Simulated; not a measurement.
# Ru3U, PBE: a self-consistent calculation at fixed positions

Program: an electronic-structure code (development build), plane waves with its own PAW datasets. The cell matches entry 1538274 of the Crystallography Open Database, at 1.012 times its volume per atom.

## Input

Lengths are in Å, energies in eV and positions fractional. Keys for the starting density, mixing and convergence are left out.

```yaml
crystal:
  lattice:
    - [4.003279, 0.0, 0.0]
    - [0.0, 4.003279, 0.0]
    - [0.0, 0.0, 4.003279]
  atoms:
    - { symbol: Ru, position: [0.0, 0.5, 0.5] }
    - { symbol: Ru, position: [0.5, 0.0, 0.5] }
    - { symbol: Ru, position: [0.5, 0.5, 0.0] }
    - { symbol: U, position: [0.0, 0.0, 0.0] }
kpoints:
  mp_grid: { grid: [5, 5, 5], shift: [0.5, 0.5, 0.5] }
magnetization:
  spin_polarized: false
scf:
  occupations: { method: fermi_dirac }
  lower_state_search: "off"
hamiltonian:
  pseudopotentials: { kind: paw }
  xc: pbe
basis:
  ecutwfc: 420
```

## Result

- Free energy: -31727.9194 eV per cell, -7931.9798 eV per atom (its zero depends on the PAW datasets)
- Energy extrapolated to zero smearing: -31727.8562 eV per cell
- Valence electrons: 62
- k-points at the start of the run: 10
- Spin: not polarised

Electrons near each atom are the smooth valence density's integral over a sphere (radii in Å: Ru 1.40, U 1.40). The spheres may overlap, only waves up to 11 Å⁻¹ are summed, and the values aren't ionic charges.

| Atom | Electrons |
|---|---|
| Ru 1 | 15.33 |
| Ru 2 | 15.33 |
| Ru 3 | 15.33 |
| U 4 | 11.27 |

Long-wave Fourier components of the smooth valence density, as the integral over the cell of the density times exp(-iG·r), in electrons:

| h k l | d, Å | Re | Im |
|---|---|---|---|
| 0 0 1 | 4.003 | -3.85 | 0.00 |
| 0 1 0 | 4.003 | -3.85 | 0.00 |
| 1 0 0 | 4.003 | -3.85 | 0.00 |
| 0 1 1 | 2.831 | -4.27 | 0.00 |
| 0 1 -1 | 2.831 | -4.27 | 0.00 |
| 1 0 1 | 2.831 | -4.27 | 0.00 |
| 1 0 -1 | 2.831 | -4.27 | 0.00 |
| 1 1 0 | 2.831 | -4.27 | 0.00 |
| 1 -1 0 | 2.831 | -4.27 | 0.00 |
| 1 1 1 | 2.311 | 24.5 | 0.00 |
| 1 1 -1 | 2.311 | 24.5 | 0.00 |
| 1 -1 1 | 2.311 | 24.5 | 0.00 |
| 1 -1 -1 | 2.311 | 24.5 | 0.00 |
| 0 0 2 | 2.002 | 19.1 | 0.00 |

This state isn't known to be the ground state.
